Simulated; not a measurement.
# NaO3Fe2, r2SCAN: a self-consistent calculation at fixed positions

Program: an electronic-structure code (development build), plane waves with its own PAW datasets. The cell matches entry 1529899 of the Crystallography Open Database, at 1.014 times its volume per atom.

## Input

Lengths are in Å, energies in eV and positions fractional. Keys for the starting density, mixing and convergence are left out.

```yaml
crystal:
  lattice:
    - [3.0613828, 0.0, 0.0]
    - [-1.5306914, 2.65123588, 0.0]
    - [0.0, 0.0, 7.81471462]
  atoms:
    - { symbol: Na, position: [0.0, 0.0, 0.5] }
    - { symbol: O, position: [0.33333, 0.66667, 0.665] }
    - { symbol: O, position: [0.66667, 0.33333, 0.335] }
    - { symbol: O, position: [0.0, 0.0, 0.0] }
    - { symbol: Fe, position: [0.33333, 0.66667, 0.1647] }
    - { symbol: Fe, position: [0.66667, 0.33333, 0.8353] }
kpoints:
  mp_grid: { grid: [7, 7, 3], shift: [0.0, 0.0, 0.5] }
magnetization:
  spin_polarized: true
scf:
  occupations: { method: fermi_dirac, width: 0.012 }
hamiltonian:
  pseudopotentials: { kind: paw }
  xc: r2scan
basis:
  ecutwfc: 500
```

## Result

- Free energy: -12166.5858 eV per cell, -2027.7643 eV per atom (its zero depends on the PAW datasets)
- Energy extrapolated to zero smearing: -12166.5854 eV per cell
- Valence electrons: 59
- k-points at the start of the run: 74 (the crystal's symmetry wasn't imposed)
- Spin: collinear
- Total spin moment of the cell: about 9.0 μB

Electrons near each atom are the smooth valence density's integral over a sphere (radii in Å: Na 1.40, O 0.95, Fe 1.40). The spheres may overlap, only waves up to 11 Å⁻¹ are summed, and the values aren't ionic charges. The spin moments are the program's own, from other spheres that don't overlap.

| Atom | Electrons | Spin moment, μB |
|---|---|---|
| Na 1 | 8.90 | 0.01 |
| O 2 | 5.63 | 0.40 |
| O 3 | 5.63 | 0.40 |
| O 4 | 5.71 | 0.32 |
| Fe 5 | 15.17 | 3.76 |
| Fe 6 | 15.17 | 3.76 |

Long-wave Fourier components of the smooth valence density, as its integral over the cell times exp(-iG·r), in electrons:

| h k l | d, Å | Re | Im |
|---|---|---|---|
| 0 0 1 | 7.815 | 6.58 | 0.00 |
| 0 0 2 | 3.907 | -4.65 | 0.00 |
| 0 1 0 | 2.651 | -4.13 | 0.00 |
| 1 0 0 | 2.651 | -4.13 | 0.00 |
| 1 -1 0 | 2.651 | -4.13 | 0.00 |
| 0 0 3 | 2.605 | -14.7 | 0.00 |
| 0 1 1 | 2.511 | 3.73 | 0.00 |
| 0 1 -1 | 2.511 | -14.6 | 0.00 |
| 1 0 1 | 2.511 | -14.6 | 0.00 |
| 1 0 -1 | 2.511 | 3.73 | 0.00 |
| 1 -1 1 | 2.511 | 3.73 | 0.00 |
| 1 -1 -1 | 2.511 | -14.6 | 0.00 |
| 0 1 2 | 2.194 | 34.1 | 0.00 |
| 0 1 -2 | 2.194 | -3.92 | 0.00 |

This state isn't known to be the ground state.
